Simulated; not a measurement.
# Bi2K6, a composed functional: a self-consistent calculation at fixed positions

Program: an electronic-structure code (development build), plane waves with its own PAW datasets. The cell is strained, with displaced atoms. It was generated, and needn't be a real material.

## Input

Lengths are in Å, energies in eV and positions fractional. Keys for the starting density, mixing and convergence are left out.

```yaml
crystal:
  lattice:
    - [3.282465, 5.499789, -0.065634]
    - [-3.08129, 5.38364, -0.036491]
    - [-0.051574, -0.104343, 11.503246]
  atoms:
    - { symbol: Bi, position: [0.340075, 0.329077, 0.239496] }
    - { symbol: Bi, position: [0.650371, 0.672153, 0.757442] }
    - { symbol: K, position: [0.000172, 0.999263, 0.23916] }
    - { symbol: K, position: [0.008856, 0.97554, 0.75476] }
    - { symbol: K, position: [0.318765, 0.315912, 0.584701] }
    - { symbol: K, position: [0.685788, 0.665445, 0.092742] }
    - { symbol: K, position: [0.33591, 0.335059, 0.91502] }
    - { symbol: K, position: [0.660445, 0.649776, 0.413838] }
kpoints:
  mp_grid: { grid: [3, 4, 2], shift: [0.0, 0.5, 0.0] }
magnetization:
  spin_polarized: false
scf:
  occupations: { method: fermi_dirac }
  lower_state_search: "off"
hamiltonian:
  pseudopotentials: { kind: paw }
  xc: { exchange: r2scan, correlation: pbesol }
basis:
  ecutwfc: 500
```

## Result

- Free energy: -34130.4966 eV per cell, -4266.3121 eV per atom (its zero depends on the PAW datasets)
- Energy extrapolated to zero smearing: -34130.4936 eV per cell
- Valence electrons: 84
- k-points at the start of the run: 12
- Spin: not polarised

Electrons near each atom are the smooth valence density's integral over a sphere (radii in Å: Bi 1.40, K 1.40). The spheres may overlap, only waves up to 11 Å⁻¹ are summed, and the values aren't ionic charges.

| Atom | Electrons |
|---|---|
| Bi 1 | 12.85 |
| Bi 2 | 12.84 |
| K 3 | 7.83 |
| K 4 | 7.83 |
| K 5 | 7.81 |
| K 6 | 7.81 |
| K 7 | 7.81 |
| K 8 | 7.81 |

Long-wave Fourier components of the smooth valence density, as the integral over the cell of the density times exp(-iG·r), in electrons:

| h k l | d, Å | Re | Im |
|---|---|---|---|
| 0 0 1 | 11.501 | 2.28 | -0.38 |
| 0 0 2 | 5.751 | -26.7 | -1.29 |
| 1 0 0 | 5.580 | -13.2 | -0.84 |
| 1 1 0 | 5.438 | -12.4 | -0.33 |
| 0 1 0 | 5.405 | -12.0 | 0.41 |
| 1 0 -1 | 5.054 | 7.00 | 0.85 |
| 1 0 1 | 4.988 | -6.40 | -0.11 |
| 1 1 -1 | 4.951 | -8.43 | 1.71 |
| 0 1 -1 | 4.895 | 9.47 | -0.48 |
| 0 1 1 | 4.888 | -9.52 | 1.16 |
| 1 1 1 | 4.882 | 8.17 | 1.91 |
| 1 0 -2 | 4.039 | -4.67 | 1.59 |
| 1 1 -2 | 3.988 | -10.6 | -2.26 |
| 1 0 2 | 3.971 | -7.75 | -1.44 |

This state isn't known to be the ground state.
